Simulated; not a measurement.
# Nb2Ru2, HSE06: a self-consistent calculation at fixed positions

Program: an electronic-structure code (development build), plane waves with its own PAW datasets. The cell is strained, with displaced atoms. It was generated, and needn't be a real material.

## Input

Lengths are in Å, energies in eV and positions fractional. Keys for the starting density, mixing and convergence are left out.

```yaml
crystal:
  lattice:
    - [6.013128, 0.004082, 0.001545]
    - [0.002041, 3.00083, 0.00388]
    - [0.000871, 0.004372, 3.390352]
  atoms:
    - { symbol: Nb, position: [0.003024, 0.987481, 0.005666], spin: 1.0 }
    - { symbol: Nb, position: [0.498972, 0.998115, 0.993105], spin: -1.0 }
    - { symbol: Ru, position: [0.245978, 0.494557, 0.498864], spin: 2.0 }
    - { symbol: Ru, position: [0.748941, 0.498221, 0.502138], spin: -2.0 }
kpoints:
  mp_grid: { grid: [3, 6, 5], shift: [0, 0, 0] }
magnetization:
  spin_polarized: true
scf:
  occupations: { method: fermi_dirac }
hamiltonian:
  pseudopotentials: { kind: paw }
  xc: hse06
basis:
  ecutwfc: 420
```

## Result

- Free energy: -20870.3608 eV per cell, -5217.5902 eV per atom (its zero depends on the PAW datasets)
- Energy extrapolated to zero smearing: -20870.3150 eV per cell
- Valence electrons: 58
- k-points at the start of the run: 46
- Spin: collinear
- Total spin moment of the cell: about -1.2 μB

Electrons near each atom are the smooth valence density's integral over a sphere (radii in Å: Nb 1.40, Ru 1.40). The spheres may overlap, only waves up to 11 Å⁻¹ are summed, and the values aren't ionic charges. The spin moments are the program's own, from other spheres that don't overlap.

| Atom | Electrons | Spin moment, μB |
|---|---|---|
| Nb 1 | 11.51 | -0.15 |
| Nb 2 | 11.49 | -0.16 |
| Ru 3 | 15.47 | -0.35 |
| Ru 4 | 15.44 | -0.37 |

Long-wave Fourier components of the smooth valence density, as its integral over the cell times exp(-iG·r), in electrons:

| h k l | d, Å | Re | Im |
|---|---|---|---|
| 1 0 0 | 6.013 | 0.26 | -0.27 |
| 0 0 1 | 3.390 | -6.14 | 0.13 |
| 2 0 0 | 3.007 | -5.88 | -0.80 |
| 0 1 0 | 3.001 | -5.90 | 0.18 |
| 1 0 1 | 2.954 | -0.38 | -0.70 |
| 1 0 -1 | 2.953 | 0.02 | 0.35 |
| 1 1 0 | 2.687 | -0.37 | 0.23 |
| 1 -1 0 | 2.684 | 0.01 | -0.54 |
| 2 0 1 | 2.250 | 22.7 | 0.32 |
| 0 1 1 | 2.250 | 22.7 | 0.71 |
| 2 0 -1 | 2.249 | 22.7 | 0.33 |
| 0 1 -1 | 2.244 | 22.6 | 0.72 |
| 2 1 0 | 2.125 | 20.8 | 0.96 |
| 2 -1 0 | 2.123 | 20.7 | -0.35 |

This state isn't known to be the ground state.
